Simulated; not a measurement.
# Mg6Mo2, r2SCAN with spin-orbit coupling: a self-consistent calculation at fixed positions

Program: an electronic-structure code (development build), plane waves with its own PAW datasets. The cell is a known structure type with other elements put in, at an estimated volume. It was generated, and needn't be a real material.

## Input

Lengths are in Å, energies in eV and positions fractional. Keys for the starting density, mixing and convergence are left out.

```yaml
crystal:
  lattice:
    - [4.552958, 0.0, 0.0]
    - [-2.276479, 3.942979, 0.0]
    - [0.0, 0.0, 8.278287]
  atoms:
    - { symbol: Mg, position: [0.0, 0.0, 0.25] }
    - { symbol: Mg, position: [0.0, 0.0, 0.75] }
    - { symbol: Mo, position: [0.3333, 0.6667, 0.25] }
    - { symbol: Mo, position: [0.6666, 0.3333, 0.75] }
    - { symbol: Mg, position: [0.3333, 0.6667, 0.583] }
    - { symbol: Mg, position: [0.6666, 0.3333, 0.083] }
    - { symbol: Mg, position: [0.3333, 0.6667, 0.917] }
    - { symbol: Mg, position: [0.6667, 0.3334, 0.417] }
kpoints:
  mp_grid: { grid: [5, 5, 2], shift: [0.0, 0.0, 0.5] }
magnetization:
  noncollinear: true
  spin_orbit: true
scf:
  occupations: { method: methfessel_paxton, width: 0.0732 }
hamiltonian:
  pseudopotentials: { kind: paw_fr }
  xc: r2scan
basis:
  ecutwfc: 500
```

## Result

- Free energy: -21475.6840 eV per cell, -2684.4605 eV per atom (its zero depends on the PAW datasets)
- Energy extrapolated to zero smearing: -21475.6818 eV per cell
- Valence electrons: 88
- k-points at the start of the run: 25
- Spin: spinor wavefunctions, with every site's spin moment under 0.01 μB

Electrons near each atom are the smooth valence density's integral over a sphere (radii in Å: Mg 1.40, Mo 1.40). The spheres may overlap, only waves up to 11 Å⁻¹ are summed, and the values aren't ionic charges.

| Atom | Electrons |
|---|---|
| Mg 1 | 9.27 |
| Mg 2 | 9.27 |
| Mo 3 | 12.72 |
| Mo 4 | 12.72 |
| Mg 5 | 9.15 |
| Mg 6 | 9.15 |
| Mg 7 | 9.15 |
| Mg 8 | 9.15 |

Long-wave Fourier components of the smooth valence density, as its integral over the cell times exp(-iG·r), in electrons:

| h k l | d, Å | Re | Im |
|---|---|---|---|
| 0 0 2 | 4.139 | -20.1 | 0.00 |
| 0 1 0 | 3.943 | -9.85 | 0.00 |
| 1 0 0 | 3.943 | -9.85 | -0.01 |
| 1 -1 0 | 3.943 | -9.86 | -0.01 |
| 0 1 1 | 3.560 | 2.51 | 0.00 |
| 0 1 -1 | 3.560 | -2.50 | 0.00 |
| 1 0 1 | 3.560 | -2.50 | -0.01 |
| 1 0 -1 | 3.560 | 2.50 | 0.00 |
| 1 -1 1 | 3.560 | 2.50 | 0.00 |
| 1 -1 -1 | 3.560 | -2.50 | 0.00 |
| 0 1 2 | 2.855 | -13.6 | 0.00 |
| 0 1 -2 | 2.855 | -13.6 | 0.00 |
| 1 0 2 | 2.855 | -13.6 | 0.00 |
| 1 0 -2 | 2.855 | -13.6 | 0.00 |

A later search on this cell and these settings reached a state 103 meV per atom lower, so the state above isn't the ground state.
